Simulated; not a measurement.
# N7Si4Ni2, a composed functional: a self-consistent calculation at fixed positions

Program: an electronic-structure code (development build), plane waves with its own PAW datasets. The cell is a crystal's, with a point defect. It was generated, and needn't be a real material.

## Input

Lengths are in Å, energies in eV and positions fractional. Keys for the starting density, mixing and convergence are left out.

```yaml
crystal:
  lattice:
    - [5.129845, 3.060719, -0.000665]
    - [5.128503, -3.058473, -0.013848]
    - [1.549385, -0.009698, -4.647682]
  atoms:
    - { symbol: "N", position: [0.502655, 0.78816, 0.021935] }
    - { symbol: "N", position: [0.210242, 0.501815, 0.488261] }
    - { symbol: "N", position: [0.503735, 0.210548, 0.978472] }
    - { symbol: Si, position: [0.921128, 0.707935, 0.372651] }
    - { symbol: Si, position: [0.298071, 0.072944, 0.121278] }
    - { symbol: Si, position: [0.074279, 0.301976, 0.629765] }
    - { symbol: Si, position: [0.70048, 0.922476, 0.87789] }
    - { symbol: Ni, position: [0.352668, 0.656164, 0.743403] }
    - { symbol: Ni, position: [0.650728, 0.342452, 0.254633] }
    - { symbol: "N", position: [0.956375, 0.776169, 0.030607] }
    - { symbol: "N", position: [0.224134, 0.051166, 0.465766] }
    - { symbol: "N", position: [0.044629, 0.22157, 0.969088] }
    - { symbol: "N", position: [0.763661, 0.958313, 0.52821] }
kpoints:
  mp_grid: { grid: [4, 4, 4], shift: [0.0, 0.5, 0.5] }
magnetization:
  spin_polarized: false
scf:
  occupations: { method: fermi_dirac, width: 0.0417 }
  lower_state_search: "off"
hamiltonian:
  pseudopotentials: { kind: paw }
  xc: { exchange: r2scan, correlation: pbesol }
basis:
  ecutwfc: 500
```

## Result

- Free energy: -16964.3752 eV per cell, -1304.9519 eV per atom (its zero depends on the PAW datasets)
- Energy extrapolated to zero smearing: -16964.3474 eV per cell
- Valence electrons: 87
- k-points at the start of the run: 32
- Spin: not polarised

Electrons near each atom are the smooth valence density's integral over a sphere (radii in Å: N 1.02, Si 1.40, Ni 1.38). The spheres may overlap, only waves up to 11 Å⁻¹ are summed, and the values aren't ionic charges.

| Atom | Electrons |
|---|---|
| N 1 | 5.24 |
| N 2 | 5.15 |
| N 3 | 5.16 |
| Si 4 | 6.01 |
| Si 5 | 6.99 |
| Si 6 | 6.14 |
| Si 7 | 7.04 |
| Ni 8 | 16.99 |
| Ni 9 | 16.99 |
| N 10 | 5.30 |
| N 11 | 5.27 |
| N 12 | 5.33 |
| N 13 | 5.30 |

Long-wave Fourier components of the smooth valence density, as its integral over the cell times exp(-iG·r), in electrons:

| h k l | d, Å | Re | Im |
|---|---|---|---|
| 1 0 0 | 5.184 | -14.2 | -3.95 |
| 0 1 0 | 5.175 | -6.83 | -0.14 |
| 1 1 0 | 4.864 | 19.5 | 4.15 |
| 0 0 1 | 4.646 | 3.43 | -0.49 |
| 1 1 1 | 4.066 | -0.88 | -4.13 |
| 0 1 1 | 3.798 | -18.3 | 0.05 |
| 1 0 1 | 3.785 | 16.9 | 3.69 |
| 1 0 -1 | 3.206 | -23.7 | 4.08 |
| 0 1 -1 | 3.194 | 22.5 | 0.02 |
| 1 -1 0 | 3.060 | -5.30 | 3.82 |
| 1 1 -1 | 2.927 | -2.06 | -3.37 |
| 2 1 0 | 2.867 | -23.9 | 1.54 |
| 1 2 0 | 2.863 | -19.0 | -3.32 |
| 1 2 1 | 2.819 | -24.3 | 2.83 |

This state isn't known to be the ground state.
